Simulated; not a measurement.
# Y2Ge2K2S8, a composed functional: a self-consistent calculation at fixed positions

Program: an electronic-structure code (development build), plane waves with its own PAW datasets. The cell matches entry 1563693 of the Crystallography Open Database, at 0.987 times its volume per atom.

## Input

Lengths are in Å, energies in eV and positions fractional. Keys for the starting density, mixing and convergence are left out.

```yaml
crystal:
  lattice:
    - [6.400196, 0.0, 0.0]
    - [0.0, 6.612275, 0.0]
    - [-2.659706, 0.0, 8.151827]
  atoms:
    - { symbol: "Y", position: [0.23042, 0.48217, 0.55148] }
    - { symbol: "Y", position: [0.76958, 0.98217, 0.44852] }
    - { symbol: Ge, position: [0.77893, 0.51702, 0.67611] }
    - { symbol: Ge, position: [0.22107, 0.01702, 0.32389] }
    - { symbol: K, position: [0.26569, 0.5009, 0.06317] }
    - { symbol: K, position: [0.73431, 0.0009, 0.93683] }
    - { symbol: S, position: [0.5771, 0.5186, 0.83662] }
    - { symbol: S, position: [0.4229, 0.0186, 0.16338] }
    - { symbol: S, position: [0.0282, 0.75584, 0.7201] }
    - { symbol: S, position: [0.9718, 0.25584, 0.2799] }
    - { symbol: S, position: [0.9861, 0.24658, 0.70269] }
    - { symbol: S, position: [0.0139, 0.74658, 0.29731] }
    - { symbol: S, position: [0.56673, 0.5804, 0.42636] }
    - { symbol: S, position: [0.43327, 0.0804, 0.57364] }
kpoints:
  mp_grid: { grid: [3, 3, 3], shift: [0.0, 0.0, 0.5] }
magnetization:
  spin_polarized: false
scf:
  occupations: { method: cold, width: 0.0862 }
  lower_state_search: "off"
hamiltonian:
  pseudopotentials: { kind: paw }
  xc: { exchange: r2scan, correlation: pbe }
basis:
  ecutwfc: 500
```

## Result

- Free energy: -26676.9390 eV per cell, -1905.4956 eV per atom (its zero depends on the PAW datasets)
- Energy extrapolated to zero smearing: -26676.9390 eV per cell
- Valence electrons: 116
- k-points at the start of the run: 10
- Spin: not polarised

Electrons near each atom are the smooth valence density's integral over a sphere (radii in Å: Y 1.40, Ge 1.40, K 1.40, S 1.32). The spheres may overlap, only waves up to 11 Å⁻¹ are summed, and the values aren't ionic charges.

| Atom | Electrons |
|---|---|
| Y 1 | 8.74 |
| Y 2 | 8.74 |
| Ge 3 | 13.57 |
| Ge 4 | 13.57 |
| K 5 | 7.82 |
| K 6 | 7.82 |
| S 7 | 5.47 |
| S 8 | 5.47 |
| S 9 | 5.48 |
| S 10 | 5.48 |
| S 11 | 5.49 |
| S 12 | 5.49 |
| S 13 | 5.48 |
| S 14 | 5.48 |

Long-wave Fourier components of the smooth valence density, as its integral over the cell times exp(-iG·r), in electrons:

| h k l | d, Å | Re | Im |
|---|---|---|---|
| 0 0 1 | 8.152 | -24.3 | 0.00 |
| 1 0 0 | 6.085 | 6.89 | 0.00 |
| 1 0 -1 | 5.817 | 16.7 | 0.00 |
| 0 1 1 | 5.135 | -0.86 | -24.6 |
| 0 1 -1 | 5.135 | 0.86 | 24.6 |
| 1 1 0 | 4.477 | -3.87 | -1.63 |
| 1 -1 0 | 4.477 | 3.87 | -1.63 |
| 1 1 -1 | 4.367 | 4.75 | 9.80 |
| 1 -1 -1 | 4.367 | -4.75 | 9.80 |
| 1 0 1 | 4.281 | -26.8 | 0.00 |
| 0 0 2 | 4.076 | -6.21 | 0.00 |
| 1 0 -2 | 4.010 | -10.9 | 0.00 |
| 1 1 1 | 3.594 | 1.89 | 7.49 |
| 1 -1 1 | 3.594 | -1.89 | 7.49 |

This state isn't known to be the ground state.
